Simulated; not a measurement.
# Tl4V2O7, r2SCAN: a self-consistent calculation at fixed positions

Program: an electronic-structure code (development build), plane waves with its own PAW datasets. The cell is disordered. It was generated, and needn't be a real material.

## Input

Lengths are in Å, energies in eV and positions fractional. Keys for the starting density, mixing and convergence are left out.

```yaml
crystal:
  lattice:
    - [6.675125, 0.03229, -0.40381]
    - [-0.403518, 5.545551, 0.102197]
    - [-0.213744, 0.367015, 6.796466]
  atoms:
    - { symbol: Tl, position: [0.562361, 0.228415, 0.786745] }
    - { symbol: Tl, position: [0.77685, 0.907753, 0.524437] }
    - { symbol: Tl, position: [0.194298, 0.802099, 0.384389] }
    - { symbol: Tl, position: [0.10686, 0.316029, 0.646864] }
    - { symbol: V, position: [0.963981, 0.227135, 0.102422] }
    - { symbol: V, position: [0.730521, 0.719566, 0.974998] }
    - { symbol: O, position: [0.841254, 0.532806, 0.340177] }
    - { symbol: O, position: [0.459212, 0.168474, 0.413584] }
    - { symbol: O, position: [0.312115, 0.060194, 0.042132] }
    - { symbol: O, position: [0.482, 0.367501, 0.125294] }
    - { symbol: O, position: [0.530953, 0.648318, 0.299061] }
    - { symbol: O, position: [0.253966, 0.59624, 0.063262] }
    - { symbol: O, position: [0.591989, 0.03771, 0.186948] }
kpoints:
  mp_grid: { grid: [3, 3, 3], shift: [0.0, 0.5, 0.0] }
magnetization:
  spin_polarized: false
scf:
  occupations: { method: fermi_dirac }
  lower_state_search: "off"
hamiltonian:
  pseudopotentials: { kind: paw }
  xc: r2scan
basis:
  ecutwfc: 500
```

## Result

- Free energy: -55617.9614 eV per cell, -4278.3047 eV per atom (its zero depends on the PAW datasets)
- Energy extrapolated to zero smearing: -55617.7284 eV per cell
- Valence electrons: 120
- k-points at the start of the run: 14
- Spin: not polarised

Electrons near each atom are the smooth valence density's integral over a sphere (radii in Å: Tl 1.40, V 1.40, O 0.95). The spheres may overlap, only waves up to 11 Å⁻¹ are summed, and the values aren't ionic charges.

| Atom | Electrons |
|---|---|
| Tl 1 | 11.18 |
| Tl 2 | 11.17 |
| Tl 3 | 11.13 |
| Tl 4 | 11.16 |
| V 5 | 11.34 |
| V 6 | 11.36 |
| O 7 | 5.36 |
| O 8 | 5.32 |
| O 9 | 5.30 |
| O 10 | 5.19 |
| O 11 | 5.27 |
| O 12 | 5.28 |
| O 13 | 5.29 |

Long-wave Fourier components of the smooth valence density, as the integral over the cell of the density times exp(-iG·r), in electrons:

| h k l | d, Å | Re | Im |
|---|---|---|---|
| 0 0 1 | 6.765 | 4.28 | -17.2 |
| 1 0 0 | 6.646 | -6.69 | 7.79 |
| 0 1 0 | 5.535 | 5.02 | -7.90 |
| 1 0 -1 | 4.961 | -3.32 | 0.80 |
| 1 0 1 | 4.548 | -10.2 | 5.90 |
| 0 1 1 | 4.436 | 6.47 | -6.53 |
| 1 -1 0 | 4.390 | 2.56 | 2.21 |
| 0 1 -1 | 4.147 | -18.4 | -7.32 |
| 1 1 0 | 4.128 | -12.0 | 4.56 |
| 1 -1 -1 | 3.886 | 6.69 | -5.04 |
| 1 1 -1 | 3.528 | 9.13 | 0.79 |
| 1 1 1 | 3.520 | -8.75 | -17.7 |
| 1 -1 1 | 3.508 | 2.74 | 7.41 |
| 0 0 2 | 3.383 | 10.9 | -6.71 |

This state isn't known to be the ground state.
